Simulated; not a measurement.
# S4GeP, Hartree-Fock: a self-consistent calculation at fixed positions

Program: an electronic-structure code (development build), plane waves with its own PAW datasets. The cell is a known structure type with other elements put in, at an estimated volume. It was generated, and needn't be a real material.

## Input

Lengths are in Å, energies in eV and positions fractional. Keys for the starting density, mixing and convergence are left out.

```yaml
crystal:
  lattice:
    - [0.0, 5.44744, 0.0]
    - [5.44744, 0.0, 0.0]
    - [2.72372, 2.72372, -4.387597]
  atoms:
    - { symbol: S, position: [0.3691, 0.4359, 0.7396] }
    - { symbol: S, position: [0.5641, 0.1087, 0.2604] }
    - { symbol: S, position: [0.8913, 0.8245, 0.7396] }
    - { symbol: S, position: [0.1755, 0.6309, 0.2604] }
    - { symbol: Ge, position: [0.0, 0.0, 0.0] }
    - { symbol: P, position: [0.25, 0.75, 0.5] }
kpoints:
  mp_grid: { grid: [2, 2, 3], shift: [0, 0, 0] }
magnetization:
  spin_polarized: false
scf:
  occupations: { method: fermi_dirac }
hamiltonian:
  pseudopotentials: { kind: paw }
  xc: hf
basis:
  ecutwfc: 420
```

## Result

The hybrid ran on the mesh above. Its free energy and density were then corrected to a 4×4×4 mesh, by adding the change that a PBE run showed between the two meshes.

- Free energy: -8549.4936 eV per cell, -1424.9156 eV per atom (its zero depends on the PAW datasets)
- Valence electrons: 43
- k-points at the start of the run: 8
- Spin: not polarised

Electrons near each atom are the smooth valence density's integral over a sphere (radii in Å: S 1.32, Ge 1.40, P 1.39). The spheres may overlap, only waves up to 11 Å⁻¹ are summed, and the values aren't ionic charges.

| Atom | Electrons |
|---|---|
| S 1 | 5.58 |
| S 2 | 5.58 |
| S 3 | 5.58 |
| S 4 | 5.58 |
| Ge 5 | 12.75 |
| P 6 | 5.99 |

Long-wave Fourier components of the smooth valence density, as its integral over the cell times exp(-iG·r), in electrons:

| h k l | d, Å | Re | Im |
|---|---|---|---|
| 0 1 0 | 4.628 | 9.79 | 5.52 |
| 0 1 1 | 4.628 | 9.79 | -5.52 |
| 1 0 0 | 4.628 | 9.79 | -5.52 |
| 1 0 1 | 4.628 | 9.79 | 5.52 |
| 0 0 1 | 4.388 | 7.22 | 0.00 |
| 1 1 1 | 3.852 | 7.94 | 0.00 |
| 1 -1 0 | 3.852 | 7.94 | 0.00 |
| 1 1 0 | 2.895 | 10.9 | 9.29 |
| 1 1 2 | 2.895 | 10.9 | -9.28 |
| 1 -1 1 | 2.895 | 10.9 | 9.28 |
| 1 -1 -1 | 2.895 | 10.9 | -9.29 |
| 0 2 1 | 2.724 | 2.72 | 0.00 |
| 2 0 1 | 2.724 | 2.73 | 0.00 |
| 0 1 2 | 2.577 | 9.52 | -0.16 |

This state isn't known to be the ground state.
